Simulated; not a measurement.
# Cr2O2Br2, a composed functional: a self-consistent calculation at fixed positions

Program: an electronic-structure code (development build), plane waves with its own PAW datasets. The cell is strained, with displaced atoms. It was generated, and needn't be a real material.

## Input

Lengths are in Å, energies in eV and positions fractional. Keys for the starting density, mixing and convergence are left out.

```yaml
crystal:
  lattice:
    - [3.87911, 0.104536, -0.018887]
    - [0.087461, 3.315098, 0.056828]
    - [-0.040874, 0.146994, 8.360601]
  atoms:
    - { symbol: Cr, position: [0.261046, 0.256272, 0.098867], spin: 3.0 }
    - { symbol: Cr, position: [0.747237, 0.743023, 0.901912], spin: 3.0 }
    - { symbol: O, position: [0.255769, 0.760161, 0.966751] }
    - { symbol: O, position: [0.77371, 0.27692, 0.020467] }
    - { symbol: Br, position: [0.253262, 0.753404, 0.321666] }
    - { symbol: Br, position: [0.768917, 0.212491, 0.670975] }
kpoints:
  mp_grid: { grid: [3, 3, 1], shift: [0, 0, 0] }
magnetization:
  spin_polarized: true
scf:
  occupations: { method: fermi_dirac, width: 0.0399 }
hamiltonian:
  pseudopotentials: { kind: paw }
  xc:
    exchange: pbe
    correlation: pbe
    exx: { coeff: 0.431, omega: 0.117 }
basis:
  ecutwfc: 420
```

## Result

The hybrid ran on the mesh above. Its free energy and density were then corrected to a 5×5×2 mesh, by adding the change that a PBE run showed between the two meshes.

- Free energy: -13465.3595 eV per cell, -2244.2266 eV per atom (its zero depends on the PAW datasets)
- Valence electrons: 54
- k-points at the start of the run: 5
- Spin: collinear
- Total spin moment of the cell: about 6.0 μB

Electrons near each atom are the smooth valence density's integral over a sphere (radii in Å: Cr 1.40, O 0.95, Br 1.40). The spheres may overlap, only waves up to 11 Å⁻¹ are summed, and the values aren't ionic charges. The spin moments are the program's own, from other spheres that don't overlap.

| Atom | Electrons | Spin moment, μB |
|---|---|---|
| Cr 1 | 13.56 | 2.53 |
| Cr 2 | 13.85 | 2.35 |
| O 3 | 5.84 | 0.01 |
| O 4 | 5.88 | 0.01 |
| Br 5 | 6.19 | -0.03 |
| Br 6 | 6.18 | -0.03 |

Long-wave Fourier components of the smooth valence density, as its integral over the cell times exp(-iG·r), in electrons:

| h k l | d, Å | Re | Im |
|---|---|---|---|
| 0 0 1 | 8.357 | 26.9 | 0.31 |
| 0 0 2 | 4.178 | 11.7 | 0.48 |
| 1 0 0 | 3.875 | 0.07 | -0.06 |
| 1 0 -1 | 3.530 | 16.3 | -0.72 |
| 1 0 1 | 3.500 | -16.8 | 0.52 |
| 0 1 0 | 3.310 | -0.43 | 0.16 |
| 0 1 1 | 3.115 | -8.51 | 0.86 |
| 0 1 -1 | 3.041 | 5.58 | -0.60 |
| 1 0 -2 | 2.857 | 9.99 | 0.58 |
| 1 0 2 | 2.825 | -9.83 | 0.41 |
| 0 0 3 | 2.785 | 7.47 | 1.29 |
| 0 1 2 | 2.640 | -23.1 | -0.40 |
| 1 1 0 | 2.586 | -4.56 | -1.16 |
| 0 1 -2 | 2.551 | 20.3 | -0.19 |

This state isn't known to be the ground state.
